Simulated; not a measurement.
# Cs2I2Ag2Na2, a composed functional: a self-consistent calculation at fixed positions

Program: an electronic-structure code (development build), plane waves with its own PAW datasets. The cell is a known structure type with other elements put in, then strained and with its atoms displaced. It was generated, and needn't be a real material.

## Input

Lengths are in Å, energies in eV and positions fractional. Keys for the starting density, mixing and convergence are left out.

```yaml
crystal:
  lattice:
    - [4.784689, 0.024816, -0.021204]
    - [2.352121, -7.736008, -0.093926]
    - [0.033525, -0.081277, -7.670442]
  atoms:
    - { symbol: Cs, position: [0.391635, 0.200742, 0.237785] }
    - { symbol: Cs, position: [0.619598, 0.786751, 0.743857] }
    - { symbol: I, position: [0.300601, 0.403757, 0.747618] }
    - { symbol: I, position: [0.699157, 0.591726, 0.255072] }
    - { symbol: Ag, position: [0.867625, 0.235937, 0.741147] }
    - { symbol: Ag, position: [0.121538, 0.772523, 0.247342] }
    - { symbol: Na, position: [0.008467, 0.005535, 0.514373] }
    - { symbol: Na, position: [0.996931, 0.997284, 0.012026] }
kpoints:
  mp_grid: { grid: [4, 3, 3], shift: [0.0, 0.0, 0.5] }
magnetization:
  spin_polarized: false
scf:
  occupations: { method: fermi_dirac }
  lower_state_search: "off"
hamiltonian:
  pseudopotentials: { kind: paw }
  xc:
    exchange: { pbe: { weight: 1.0, kappa: 0.675, mu: 0.2785 } }
    correlation: pbe
basis:
  ecutwfc: 420
```

## Result

- Free energy: -44809.7631 eV per cell, -5601.2204 eV per atom (its zero depends on the PAW datasets)
- Energy extrapolated to zero smearing: -44809.7449 eV per cell
- Valence electrons: 108
- k-points at the start of the run: 19
- Spin: not polarised

Electrons near each atom are the smooth valence density's integral over a sphere (radii in Å: Cs 1.40, I 1.40, Ag 1.40, Na 1.40). The spheres may overlap, only waves up to 11 Å⁻¹ are summed, and the values aren't ionic charges.

| Atom | Electrons |
|---|---|
| Cs 1 | 6.69 |
| Cs 2 | 6.69 |
| I 3 | 15.15 |
| I 4 | 15.13 |
| Ag 5 | 18.11 |
| Ag 6 | 18.10 |
| Na 7 | 8.48 |
| Na 8 | 8.49 |

Long-wave Fourier components of the smooth valence density, as its integral over the cell times exp(-iG·r), in electrons:

| h k l | d, Å | Re | Im |
|---|---|---|---|
| 0 1 0 | 7.747 | -0.98 | -0.46 |
| 0 0 1 | 7.669 | -1.13 | 0.10 |
| 0 1 1 | 5.509 | 37.9 | -0.20 |
| 0 1 -1 | 5.393 | -36.6 | 1.80 |
| 1 0 0 | 4.585 | 21.1 | 0.77 |
| 1 1 0 | 4.558 | 24.3 | -0.35 |
| 1 1 1 | 3.944 | -1.00 | 1.93 |
| 1 0 1 | 3.939 | -3.98 | -1.22 |
| 1 0 -1 | 3.931 | 3.32 | -0.39 |
| 1 1 -1 | 3.893 | 0.15 | 2.16 |
| 0 2 0 | 3.873 | -12.1 | 0.93 |
| 0 0 2 | 3.834 | -48.1 | -5.10 |
| 1 -1 0 | 3.528 | 18.3 | -1.68 |
| 1 2 0 | 3.491 | 19.6 | 0.40 |

This state isn't known to be the ground state.
